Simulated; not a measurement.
# Bi4Zn6, r2SCAN: a self-consistent calculation at fixed positions

Program: an electronic-structure code (development build), plane waves with its own PAW datasets. The cell is a known structure type with other elements put in, then strained and with its atoms displaced. It was generated, and needn't be a real material.

## Input

Lengths are in Å, energies in eV and positions fractional. Keys for the starting density, mixing and convergence are left out.

```yaml
crystal:
  lattice:
    - [5.981849, 6.2e-05, 0.000762]
    - [6.2e-05, 5.981339, 0.000447]
    - [0.000762, 0.000447, 5.981311]
  atoms:
    - { symbol: Bi, position: [0.77358, 0.739979, 0.659379] }
    - { symbol: Bi, position: [0.79221, 0.245438, 0.245469] }
    - { symbol: Bi, position: [0.267498, 0.258249, 0.71696] }
    - { symbol: Bi, position: [0.210192, 0.701553, 0.269953] }
    - { symbol: Zn, position: [0.993884, 0.500503, 0.542346] }
    - { symbol: Zn, position: [0.035155, 0.474783, 0.998264] }
    - { symbol: Zn, position: [0.542072, 0.021801, 0.550287] }
    - { symbol: Zn, position: [0.99286, 0.02919, 0.444865] }
    - { symbol: Zn, position: [0.557165, 0.976879, 0.931644] }
    - { symbol: Zn, position: [0.539335, 0.550777, 0.010999] }
kpoints:
  mp_grid: { grid: [3, 3, 3], shift: [0.0, 0.0, 0.0] }
magnetization:
  spin_polarized: false
scf:
  occupations: { method: gaussian, width: 0.0123 }
  lower_state_search: "off"
hamiltonian:
  pseudopotentials: { kind: paw }
  xc: r2scan
basis:
  ecutwfc: 500
```

## Result

- Free energy: -69586.6163 eV per cell, -6958.6616 eV per atom (its zero depends on the PAW datasets)
- Energy extrapolated to zero smearing: -69586.6160 eV per cell
- Valence electrons: 132
- k-points at the start of the run: 14
- Spin: not polarised

Electrons near each atom are the smooth valence density's integral over a sphere (radii in Å: Bi 1.40, Zn 1.40). The spheres may overlap, only waves up to 11 Å⁻¹ are summed, and the values aren't ionic charges.

| Atom | Electrons |
|---|---|
| Bi 1 | 13.58 |
| Bi 2 | 13.39 |
| Bi 3 | 13.26 |
| Bi 4 | 13.23 |
| Zn 5 | 12.38 |
| Zn 6 | 11.68 |
| Zn 7 | 11.83 |
| Zn 8 | 12.03 |
| Zn 9 | 11.42 |
| Zn 10 | 11.25 |

Long-wave Fourier components of the smooth valence density, as its integral over the cell times exp(-iG·r), in electrons:

| h k l | d, Å | Re | Im |
|---|---|---|---|
| 1 0 0 | 5.982 | 7.95 | 7.61 |
| 0 1 0 | 5.981 | -4.52 | -0.72 |
| 0 0 1 | 5.981 | -9.92 | 4.16 |
| 1 0 1 | 4.230 | -19.2 | -13.7 |
| 0 1 1 | 4.230 | -17.7 | 4.20 |
| 1 1 0 | 4.230 | -21.8 | 5.29 |
| 1 -1 0 | 4.230 | -17.6 | 12.9 |
| 0 1 -1 | 4.229 | -18.3 | -2.86 |
| 1 0 -1 | 4.229 | -18.3 | 10.2 |
| 1 1 1 | 3.454 | 2.71 | -51.1 |
| 1 -1 1 | 3.454 | 0.46 | 28.4 |
| 1 -1 -1 | 3.453 | -7.29 | -15.5 |
| 1 1 -1 | 3.453 | 6.80 | 39.5 |
| 2 0 0 | 2.991 | 16.5 | -11.8 |

This state isn't known to be the ground state.
